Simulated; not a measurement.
# BC2H7, r2SCAN: a self-consistent calculation at fixed positions

Program: an electronic-structure code (development build), plane waves with its own PAW datasets. The system is an isolated atom, molecule or cluster in a periodic box.

## Input

Lengths are in Å, energies in eV and positions fractional. Keys for the starting density, mixing and convergence are left out.

```yaml
crystal:
  lattice:
    - [14.105725, 0.0, 0.0]
    - [0.0, 14.011674, 0.0]
    - [0.0, 0.0, 13.856726]
  atoms:
    - { symbol: B, position: [0.532533528, 0.418764515, 0.471276101] }
    - { symbol: C, position: [0.450431343, 0.473253564, 0.531531083] }
    - { symbol: C, position: [0.456557221, 0.582596194, 0.525312285] }
    - { symbol: H, position: [0.613838006, 0.424201979, 0.494896022] }
    - { symbol: H, position: [0.509901663, 0.388754057, 0.393101149] }
    - { symbol: H, position: [0.463960702, 0.451910193, 0.606898851] }
    - { symbol: H, position: [0.386161994, 0.447417295, 0.516951745] }
    - { symbol: H, position: [0.459634264, 0.597797624, 0.449276781] }
    - { symbol: H, position: [0.396620812, 0.611245943, 0.55022157] }
    - { symbol: H, position: [0.517210422, 0.605784596, 0.551837133] }
kpoints:
  mp_grid: { grid: [1, 1, 1], shift: [0.0, 0.0, 0.0] }
magnetization:
  spin_polarized: false
scf:
  occupations: { method: methfessel_paxton, width: 0.081 }
  lower_state_search: "off"
hamiltonian:
  pseudopotentials: { kind: paw }
  xc: r2scan
basis:
  ecutwfc: 500
```

## Result

- Free energy: -771.2648 eV per cell, -77.1265 eV per atom (its zero depends on the PAW datasets)
- Energy extrapolated to zero smearing: -771.2648 eV per cell
- Valence electrons: 18
- k-points at the start of the run: 1
- Spin: not polarised

Electrons near each atom are the smooth valence density's integral over a sphere (radii in Å: B 1.15, C 1.06, H 0.66). The spheres may overlap, only waves up to 11 Å⁻¹ are summed, and the values aren't ionic charges.

| Atom | Electrons |
|---|---|
| B 1 | 3.19 |
| C 2 | 4.68 |
| C 3 | 4.85 |
| H 4 | 0.80 |
| H 5 | 0.80 |
| H 6 | 0.87 |
| H 7 | 1.01 |
| H 8 | 0.91 |
| H 9 | 1.01 |
| H 10 | 1.02 |

Long-wave Fourier components of the smooth valence density, as its integral over the cell times exp(-iG·r), in electrons:

| h k l | d, Å | Re | Im |
|---|---|---|---|
| 1 0 0 | 14.106 | -16.4 | -2.53 |
| 0 1 0 | 14.012 | -15.6 | -0.05 |
| 0 0 1 | 13.857 | -16.8 | 1.22 |
| 1 1 0 | 9.941 | 15.3 | 2.26 |
| 1 -1 0 | 9.941 | 13.1 | 2.31 |
| 1 0 1 | 9.885 | 16.1 | 1.31 |
| 1 0 -1 | 9.885 | 14.5 | 3.45 |
| 0 1 1 | 9.852 | 13.7 | -1.33 |
| 0 1 -1 | 9.852 | 15.4 | 1.11 |
| 1 1 1 | 8.077 | -14.3 | -0.94 |
| 1 1 -1 | 8.077 | -14.4 | -3.00 |
| 1 -1 1 | 8.077 | -13.7 | -1.19 |
| 1 -1 -1 | 8.077 | -10.7 | -3.48 |
| 2 0 0 | 7.053 | 12.4 | 4.42 |

This state isn't known to be the ground state.
